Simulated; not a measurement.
# O8Cl4Cd4Bi4Zn, r2SCAN: a self-consistent calculation at fixed positions

Program: an electronic-structure code (development build), plane waves with its own PAW datasets. The cell is a crystal's, with a point defect. It was generated, and needn't be a real material. It carries a charge of +1 e.

## Input

Lengths are in Å, energies in eV and positions fractional. Keys for the starting density, mixing and convergence are left out.

```yaml
crystal:
  lattice:
    - [7.766866, 4.220434, 0.009545]
    - [-0.017871, 8.473624, 0.001928]
    - [-1.234352, 0.003996, 6.084103]
  atoms:
    - { symbol: O, position: [0.854222, 0.234052, 0.530486] }
    - { symbol: O, position: [0.851531, 0.699304, 0.499141] }
    - { symbol: O, position: [0.150201, 0.299356, 0.479534] }
    - { symbol: O, position: [0.106222, 0.812961, 0.505312] }
    - { symbol: O, position: [0.389881, 0.43223, 0.554879] }
    - { symbol: O, position: [0.376786, 0.944531, 0.531339] }
    - { symbol: O, position: [0.606394, 0.067674, 0.464074] }
    - { symbol: O, position: [0.618437, 0.54077, 0.423099] }
    - { symbol: Cl, position: [0.788086, 0.529083, 0.003804] }
    - { symbol: Cl, position: [0.832356, 0.963588, 0.020993] }
    - { symbol: Cl, position: [0.198565, 0.019159, 0.996513] }
    - { symbol: Cl, position: [0.184717, 0.534333, 0.963072] }
    - { symbol: Cd, position: [0.890404, 0.424285, 0.658739] }
    - { symbol: Cd, position: [0.894613, 0.931831, 0.642692] }
    - { symbol: Cd, position: [0.074137, 0.080352, 0.353275] }
    - { symbol: Cd, position: [0.088444, 0.602983, 0.34542] }
    - { symbol: Bi, position: [0.619633, 0.321027, 0.329002] }
    - { symbol: Bi, position: [0.566276, 0.825702, 0.31675] }
    - { symbol: Bi, position: [0.391467, 0.180754, 0.681305] }
    - { symbol: Bi, position: [0.423255, 0.673046, 0.708572] }
    - { symbol: Zn, position: [0.229984, 0.793616, 0.129764] }
kpoints:
  mp_grid: { grid: [3, 3, 3], shift: [0.5, 0.0, 0.0] }
magnetization:
  spin_polarized: false
scf:
  occupations: { method: gaussian, width: 0.1542 }
  lower_state_search: "off"
hamiltonian:
  pseudopotentials: { kind: paw }
  xc: r2scan
total_charge: 1
basis:
  ecutwfc: 500
```

## Result

- Free energy: -94933.6172 eV per cell, -4520.6484 eV per atom (its zero depends on the PAW datasets)
- Energy extrapolated to zero smearing: -94933.5855 eV per cell
- Valence electrons: 227
- k-points at the start of the run: 14
- Spin: not polarised

Electrons near each atom are the smooth valence density's integral over a sphere (radii in Å: O 0.95, Cl 1.28, Cd 1.40, Bi 1.40, Zn 1.40). The spheres may overlap, only waves up to 11 Å⁻¹ are summed, and the values aren't ionic charges.

| Atom | Electrons |
|---|---|
| O 1 | 5.80 |
| O 2 | 5.59 |
| O 3 | 5.64 |
| O 4 | 5.66 |
| O 5 | 5.60 |
| O 6 | 5.68 |
| O 7 | 5.62 |
| O 8 | 5.76 |
| Cl 9 | 6.21 |
| Cl 10 | 6.20 |
| Cl 11 | 6.45 |
| Cl 12 | 6.17 |
| Cd 13 | 18.86 |
| Cd 14 | 18.81 |
| Cd 15 | 18.63 |
| Cd 16 | 18.65 |
| Bi 17 | 12.99 |
| Bi 18 | 12.65 |
| Bi 19 | 12.77 |
| Bi 20 | 12.48 |
| Zn 21 | 11.52 |

Long-wave Fourier components of the smooth valence density, as the integral over the cell of the density times exp(-iG·r), in electrons:

| h k l | d, Å | Re | Im |
|---|---|---|---|
| 1 0 0 | 7.622 | 25.8 | -5.30 |
| 0 1 0 | 7.419 | 3.58 | 13.0 |
| 1 1 0 | 7.394 | 15.5 | -4.77 |
| 0 0 1 | 6.085 | -73.9 | -6.67 |
| 1 0 -1 | 5.293 | 2.25 | -8.18 |
| 0 1 1 | 4.945 | 9.60 | 7.44 |
| 1 1 -1 | 4.936 | 5.20 | 7.85 |
| 0 1 -1 | 4.497 | -11.3 | 16.8 |
| 1 1 1 | 4.493 | 2.95 | -11.8 |
| 1 -1 0 | 4.366 | -7.15 | -8.94 |
| 1 0 1 | 4.354 | -18.9 | -13.6 |
| 2 1 0 | 4.350 | 7.98 | 2.46 |
| 1 2 0 | 4.237 | 1.63 | 9.16 |
| 1 -1 -1 | 3.873 | -0.33 | -7.73 |

This state isn't known to be the ground state.
